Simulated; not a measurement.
# CdN2Br2, PBE0: a self-consistent calculation at fixed positions

Program: an electronic-structure code (development build), plane waves with its own PAW datasets. The cell matches entry 9008056 of the Crystallography Open Database, at 1.049 times its volume per atom.

## Input

Lengths are in Å, energies in eV and positions fractional. Keys for the starting density, mixing and convergence are left out.

```yaml
crystal:
  lattice:
    - [4.344064, 4.344064, 0.0]
    - [4.344064, -4.344064, 0.0]
    - [0.0, 0.0, -4.196722]
  atoms:
    - { symbol: Cd, position: [0.0, 0.0, 0.0] }
    - { symbol: "N", position: [0.25, 0.75, 0.0] }
    - { symbol: "N", position: [0.75, 0.25, 0.0] }
    - { symbol: Br, position: [0.233, 0.233, 0.5] }
    - { symbol: Br, position: [0.767, 0.767, 0.5] }
kpoints:
  mp_grid: { grid: [2, 2, 3], shift: [0, 0, 0] }
magnetization:
  spin_polarized: false
scf:
  occupations: { method: cold, width: 0.0147 }
hamiltonian:
  pseudopotentials: { kind: paw }
  xc: pbe0
basis:
  ecutwfc: 420
```

## Result

The hybrid ran on the mesh above. Its free energy and density were then corrected to a 3×3×4 mesh, by adding the change that a PBE run showed between the two meshes.

- Free energy: -14580.2892 eV per cell, -2916.0578 eV per atom (its zero depends on the PAW datasets)
- Valence electrons: 44
- k-points at the start of the run: 6
- Spin: not polarised

Electrons near each atom are the smooth valence density's integral over a sphere (radii in Å: Cd 1.40, N 1.02, Br 1.40). The spheres may overlap, only waves up to 11 Å⁻¹ are summed, and the values aren't ionic charges.

| Atom | Electrons |
|---|---|
| Cd 1 | 18.72 |
| N 2 | 4.10 |
| N 3 | 4.10 |
| Br 4 | 5.89 |
| Br 5 | 5.89 |

Long-wave Fourier components of the smooth valence density, as its integral over the cell times exp(-iG·r), in electrons:

| h k l | d, Å | Re | Im |
|---|---|---|---|
| 0 1 0 | 6.143 | 18.9 | 0.00 |
| 1 0 0 | 6.143 | 18.9 | 0.00 |
| 1 1 0 | 4.344 | 15.2 | 0.00 |
| 1 -1 0 | 4.344 | 17.4 | 0.00 |
| 0 0 1 | 4.197 | 15.0 | 0.00 |
| 0 1 1 | 3.465 | 13.8 | 0.00 |
| 0 1 -1 | 3.465 | 13.8 | 0.00 |
| 1 0 1 | 3.465 | 13.8 | 0.00 |
| 1 0 -1 | 3.465 | 13.8 | 0.00 |
| 0 2 0 | 3.072 | 1.68 | 0.00 |
| 2 0 0 | 3.072 | 1.68 | 0.00 |
| 1 1 1 | 3.018 | 25.5 | 0.00 |
| 1 1 -1 | 3.018 | 25.5 | 0.00 |
| 1 -1 1 | 3.018 | 1.59 | 0.00 |

This state isn't known to be the ground state.
